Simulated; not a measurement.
# Zr6Bi6, BLYP: a self-consistent calculation at fixed positions

Program: an electronic-structure code (development build), plane waves with its own PAW datasets. The cell is strained, with displaced atoms. It was generated, and needn't be a real material.

## Input

Lengths are in Å, energies in eV and positions fractional. Keys for the starting density, mixing and convergence are left out.

```yaml
crystal:
  lattice:
    - [3.857236, 0.00313, 0.001431]
    - [1.924249, -5.40769, 0.007942]
    - [-0.005313, 0.019225, -14.315867]
  atoms:
    - { symbol: Zr, position: [0.066461, 0.867959, 0.899226] }
    - { symbol: Zr, position: [0.949358, 0.141065, 0.392252] }
    - { symbol: Zr, position: [0.895171, 0.144041, 0.119498] }
    - { symbol: Zr, position: [0.997976, 0.859112, 0.615841] }
    - { symbol: Zr, position: [0.449998, 0.220551, 0.758889] }
    - { symbol: Zr, position: [0.607413, 0.770175, 0.244619] }
    - { symbol: Bi, position: [0.639792, 0.670716, 0.741482] }
    - { symbol: Bi, position: [0.354194, 0.367889, 0.244953] }
    - { symbol: Bi, position: [0.589188, 0.734168, 0.449571] }
    - { symbol: Bi, position: [0.361844, 0.273721, 0.937254] }
    - { symbol: Bi, position: [0.359717, 0.274632, 0.539419] }
    - { symbol: Bi, position: [0.670778, 0.738293, 0.042851] }
kpoints:
  mp_grid: { grid: [5, 4, 2], shift: [0.0, 0.5, 0.5] }
magnetization:
  spin_polarized: false
scf:
  occupations: { method: methfessel_paxton, width: 0.1259 }
  lower_state_search: "off"
hamiltonian:
  pseudopotentials: { kind: paw }
  xc: blyp
basis:
  ecutwfc: 420
```

## Result

- Free energy: -99731.5518 eV per cell, -8310.9626 eV per atom (its zero depends on the PAW datasets)
- Energy extrapolated to zero smearing: -99731.5527 eV per cell
- Valence electrons: 162
- k-points at the start of the run: 20
- Spin: not polarised

Electrons near each atom are the smooth valence density's integral over a sphere (radii in Å: Zr 1.40, Bi 1.40). The spheres may overlap, only waves up to 11 Å⁻¹ are summed, and the values aren't ionic charges.

| Atom | Electrons |
|---|---|
| Zr 1 | 10.11 |
| Zr 2 | 10.06 |
| Zr 3 | 10.05 |
| Zr 4 | 10.11 |
| Zr 5 | 10.13 |
| Zr 6 | 10.06 |
| Bi 7 | 13.21 |
| Bi 8 | 13.22 |
| Bi 9 | 13.09 |
| Bi 10 | 13.17 |
| Bi 11 | 13.08 |
| Bi 12 | 13.14 |

Long-wave Fourier components of the smooth valence density, as its integral over the cell times exp(-iG·r), in electrons:

| h k l | d, Å | Re | Im |
|---|---|---|---|
| 0 0 1 | 14.316 | 0.38 | 0.13 |
| 0 0 2 | 7.158 | 3.11 | 1.72 |
| 0 1 0 | 5.409 | 7.42 | 1.50 |
| 0 1 -1 | 5.065 | 5.68 | -2.26 |
| 0 1 1 | 5.056 | -3.87 | 2.47 |
| 0 0 3 | 4.772 | -3.89 | 1.74 |
| 0 1 -2 | 4.321 | 5.36 | -0.57 |
| 0 1 2 | 4.310 | 13.3 | 0.85 |
| 1 0 0 | 3.635 | -22.6 | 4.77 |
| 1 1 0 | 3.631 | -14.3 | 5.41 |
| 0 1 -3 | 3.583 | -11.3 | 11.9 |
| 0 0 4 | 3.579 | 18.6 | 9.27 |
| 0 1 3 | 3.574 | 12.2 | 6.92 |
| 1 0 1 | 3.523 | 7.76 | 0.99 |

This state isn't known to be the ground state.
